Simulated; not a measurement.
# Cr2Er2O8, a composed functional: a self-consistent calculation at fixed positions

Program: an electronic-structure code (development build), plane waves with its own PAW datasets. The cell is a known structure type with other elements put in, at an estimated volume. It was generated, and needn't be a real material.

## Input

Lengths are in Å, energies in eV and positions fractional. Keys for the starting density, mixing and convergence are left out.

```yaml
crystal:
  lattice:
    - [-3.503941, 3.503941, 3.09655]
    - [3.503941, -3.503941, 3.09655]
    - [3.503941, 3.503941, -3.09655]
  atoms:
    - { symbol: Cr, position: [0.5, 0.5, 0.0] }
    - { symbol: Cr, position: [0.25, 0.75, 0.5] }
    - { symbol: Er, position: [0.0, 0.0, 0.0] }
    - { symbol: Er, position: [0.75, 0.25, 0.5] }
    - { symbol: O, position: [0.512, 0.325, 0.187] }
    - { symbol: O, position: [0.075, 0.388, 0.313] }
    - { symbol: O, position: [0.138, 0.325, 0.813] }
    - { symbol: O, position: [0.075, 0.762, 0.687] }
    - { symbol: O, position: [0.238, 0.925, 0.313] }
    - { symbol: O, position: [0.675, 0.488, 0.813] }
    - { symbol: O, position: [0.612, 0.925, 0.687] }
    - { symbol: O, position: [0.675, 0.862, 0.187] }
kpoints:
  mp_grid: { grid: [4, 4, 4], shift: [0.5, 0.5, 0.5] }
magnetization:
  spin_polarized: false
scf:
  occupations: { method: fermi_dirac }
  lower_state_search: standard
hamiltonian:
  pseudopotentials: { kind: paw }
  xc: { exchange: r2scan, correlation: pbe }
basis:
  ecutwfc: 500
```

## Result

- Free energy: -35513.8100 eV per cell, -2959.4842 eV per atom (its zero depends on the PAW datasets)
- Energy extrapolated to zero smearing: -35513.3943 eV per cell
- Valence electrons: 120
- k-points at the start of the run: 32 (the crystal's symmetry wasn't imposed)
- Spin: not polarised

Electrons near each atom are the smooth valence density's integral over a sphere (radii in Å: Cr 1.40, Er 1.40, O 0.95). The spheres may overlap, only waves up to 11 Å⁻¹ are summed, and the values aren't ionic charges.

| Atom | Electrons |
|---|---|
| Cr 1 | 16.04 |
| Cr 2 | 16.04 |
| Er 3 | 20.06 |
| Er 4 | 20.06 |
| O 5 | 5.77 |
| O 6 | 5.77 |
| O 7 | 5.77 |
| O 8 | 5.77 |
| O 9 | 5.77 |
| O 10 | 5.77 |
| O 11 | 5.77 |
| O 12 | 5.77 |

Long-wave Fourier components of the smooth valence density, as its integral over the cell times exp(-iG·r), in electrons:

| h k l | d, Å | Re | Im |
|---|---|---|---|
| 0 1 0 | 4.641 | 5.66 | -5.66 |
| 0 1 -1 | 4.641 | 5.66 | 5.66 |
| 1 0 0 | 4.641 | 5.66 | 5.66 |
| 1 0 -1 | 4.641 | 5.66 | -5.66 |
| 1 -1 1 | 3.504 | 57.4 | 0.00 |
| 1 -1 -1 | 3.504 | 57.4 | 0.00 |
| 0 1 1 | 2.796 | -1.99 | -1.99 |
| 0 1 -2 | 2.796 | -1.98 | 1.98 |
| 1 0 1 | 2.796 | -1.98 | 1.98 |
| 1 0 -2 | 2.796 | -1.99 | -1.99 |
| 1 -2 0 | 2.796 | -1.99 | 1.99 |
| 1 -2 1 | 2.796 | -1.98 | -1.98 |
| 2 -1 0 | 2.796 | -1.98 | 1.98 |
| 2 -1 -1 | 2.796 | -1.99 | -1.99 |

This state isn't known to be the ground state.
